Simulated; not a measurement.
# Pr2Lu2Se6, PBE: a self-consistent calculation at fixed positions

Program: an electronic-structure code (development build), plane waves with its own PAW datasets. The cell matches entry 4338939 of the Crystallography Open Database, at 1.006 times its volume per atom.

## Input

Lengths are in Å, energies in eV and positions fractional. Keys for the starting density, mixing and convergence are left out.

```yaml
crystal:
  lattice:
    - [2.00681319, 6.51167088, 0.0]
    - [2.00681319, -6.51167088, 0.0]
    - [0.0, 0.0, -9.88575458]
  atoms:
    - { symbol: Pr, position: [0.74823, 0.25177, 0.75] }
    - { symbol: Pr, position: [0.25177, 0.74823, 0.25] }
    - { symbol: Lu, position: [0.0, 0.0, 0.0] }
    - { symbol: Lu, position: [0.0, 0.0, 0.5] }
    - { symbol: Se, position: [0.35622, 0.64378, 0.93766] }
    - { symbol: Se, position: [0.64378, 0.35622, 0.43766] }
    - { symbol: Se, position: [0.64378, 0.35622, 0.06234] }
    - { symbol: Se, position: [0.35622, 0.64378, 0.56234] }
    - { symbol: Se, position: [0.08646, 0.91354, 0.75] }
    - { symbol: Se, position: [0.91354, 0.08646, 0.25] }
kpoints:
  mp_grid: { grid: [5, 5, 2], shift: [0.0, 0.0, 0.0] }
magnetization:
  spin_polarized: true
scf:
  occupations: { method: gaussian, width: 0.0141 }
hamiltonian:
  pseudopotentials: { kind: paw }
  xc: pbe
basis:
  ecutwfc: 420
```

## Result

- Free energy: -76166.8526 eV per cell, -7616.6853 eV per atom (its zero depends on the PAW datasets)
- Energy extrapolated to zero smearing: -76166.8526 eV per cell
- Valence electrons: 172
- k-points at the start of the run: 26 (the crystal's symmetry wasn't imposed)
- Spin: collinear
- Total spin moment of the cell: about 4.0 μB

Electrons near each atom are the smooth valence density's integral over a sphere (radii in Å: Pr 1.40, Lu 1.40, Se 1.40). The spheres may overlap, only waves up to 11 Å⁻¹ are summed, and the values aren't ionic charges. The spin moments are the program's own, from other spheres that don't overlap.

| Atom | Electrons | Spin moment, μB |
|---|---|---|
| Pr 1 | 10.34 | 2.03 |
| Pr 2 | 10.34 | 2.03 |
| Lu 3 | 22.86 | 0.00 |
| Lu 4 | 22.86 | 0.00 |
| Se 5 | 15.10 | -0.03 |
| Se 6 | 15.10 | -0.03 |
| Se 7 | 15.10 | -0.03 |
| Se 8 | 15.10 | -0.03 |
| Se 9 | 15.19 | -0.03 |
| Se 10 | 15.19 | -0.03 |

Long-wave Fourier components of the smooth valence density, as its integral over the cell times exp(-iG·r), in electrons:

| h k l | d, Å | Re | Im |
|---|---|---|---|
| 1 -1 0 | 6.512 | 24.2 | 0.00 |
| 1 -1 1 | 5.438 | 4.51 | 0.00 |
| 1 -1 -1 | 5.438 | -4.51 | 0.00 |
| 0 0 2 | 4.943 | 35.5 | 0.00 |
| 1 -1 2 | 3.937 | 34.1 | 0.00 |
| 1 -1 -2 | 3.937 | 34.1 | 0.00 |
| 0 1 0 | 3.836 | 28.8 | 0.00 |
| 1 0 0 | 3.836 | 28.8 | 0.00 |
| 0 1 1 | 3.576 | -13.3 | 0.00 |
| 0 1 -1 | 3.576 | 13.3 | 0.00 |
| 1 0 1 | 3.576 | 13.3 | 0.00 |
| 1 0 -1 | 3.576 | -13.3 | 0.00 |
| 2 -2 0 | 3.256 | -5.69 | 0.00 |
| 2 -2 1 | 3.092 | 25.6 | 0.00 |

This state isn't known to be the ground state. An open f shell has many self-consistent states, and a run often ends in a higher one.
